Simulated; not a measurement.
# Ca2In4P4, PBEsol: a self-consistent calculation at fixed positions

Program: an electronic-structure code (development build), plane waves with its own PAW datasets. The cell matches entry 2017323 of the Crystallography Open Database, at 0.999 times its volume per atom.

## Input

Lengths are in Å, energies in eV and positions fractional. Keys for the starting density, mixing and convergence are left out.

```yaml
crystal:
  lattice:
    - [2.01039, 3.482093, 0.0]
    - [-2.01039, 3.482093, 0.0]
    - [0.0, 0.0, 17.402718]
  atoms:
    - { symbol: Ca, position: [0.0, 0.0, 0.5] }
    - { symbol: Ca, position: [0.0, 0.0, 0.0] }
    - { symbol: In, position: [0.6667, 0.6666, 0.32934] }
    - { symbol: In, position: [0.3334, 0.3333, 0.82934] }
    - { symbol: In, position: [0.6667, 0.6666, 0.17066] }
    - { symbol: In, position: [0.3333, 0.3333, 0.67066] }
    - { symbol: P, position: [0.3333, 0.3334, 0.39679] }
    - { symbol: P, position: [0.6666, 0.6667, 0.89679] }
    - { symbol: P, position: [0.3333, 0.3334, 0.10321] }
    - { symbol: P, position: [0.6667, 0.6667, 0.60321] }
kpoints:
  mp_grid: { grid: [5, 5, 1], shift: [0.0, 0.0, 0.0] }
magnetization:
  spin_polarized: false
scf:
  occupations: { method: fermi_dirac, width: 0.0301 }
  lower_state_search: "off"
hamiltonian:
  pseudopotentials: { kind: paw }
  xc: pbesol
basis:
  ecutwfc: 420
```

## Result

- Free energy: -28655.3002 eV per cell, -2865.5300 eV per atom (its zero depends on the PAW datasets)
- Energy extrapolated to zero smearing: -28655.3002 eV per cell
- Valence electrons: 92
- k-points at the start of the run: 9
- Spin: not polarised

Electrons near each atom are the smooth valence density's integral over a sphere (radii in Å: Ca 1.40, In 1.40, P 1.39). The spheres may overlap, only waves up to 11 Å⁻¹ are summed, and the values aren't ionic charges.

| Atom | Electrons |
|---|---|
| Ca 1 | 8.47 |
| Ca 2 | 8.47 |
| In 3 | 11.53 |
| In 4 | 11.53 |
| In 5 | 11.53 |
| In 6 | 11.53 |
| P 7 | 4.56 |
| P 8 | 4.56 |
| P 9 | 4.56 |
| P 10 | 4.56 |

Long-wave Fourier components of the smooth valence density, as its integral over the cell times exp(-iG·r), in electrons:

| h k l | d, Å | Re | Im |
|---|---|---|---|
| 0 0 2 | 8.701 | -3.06 | 0.00 |
| 0 0 4 | 4.351 | -12.1 | 0.00 |
| 0 1 0 | 3.482 | -9.42 | 0.00 |
| 1 0 0 | 3.482 | -9.41 | 0.00 |
| 1 1 0 | 3.482 | -9.41 | 0.00 |
| 0 1 1 | 3.414 | 20.6 | 0.01 |
| 0 1 -1 | 3.414 | -20.6 | -0.01 |
| 1 0 1 | 3.414 | 20.6 | 0.00 |
| 1 0 -1 | 3.414 | -20.6 | 0.01 |
| 1 1 1 | 3.414 | -20.6 | 0.00 |
| 1 1 -1 | 3.414 | 20.6 | 0.01 |
| 0 1 2 | 3.233 | 19.5 | 0.00 |
| 0 1 -2 | 3.233 | 19.5 | 0.00 |
| 1 0 2 | 3.233 | 19.5 | -0.01 |

This state isn't known to be the ground state.
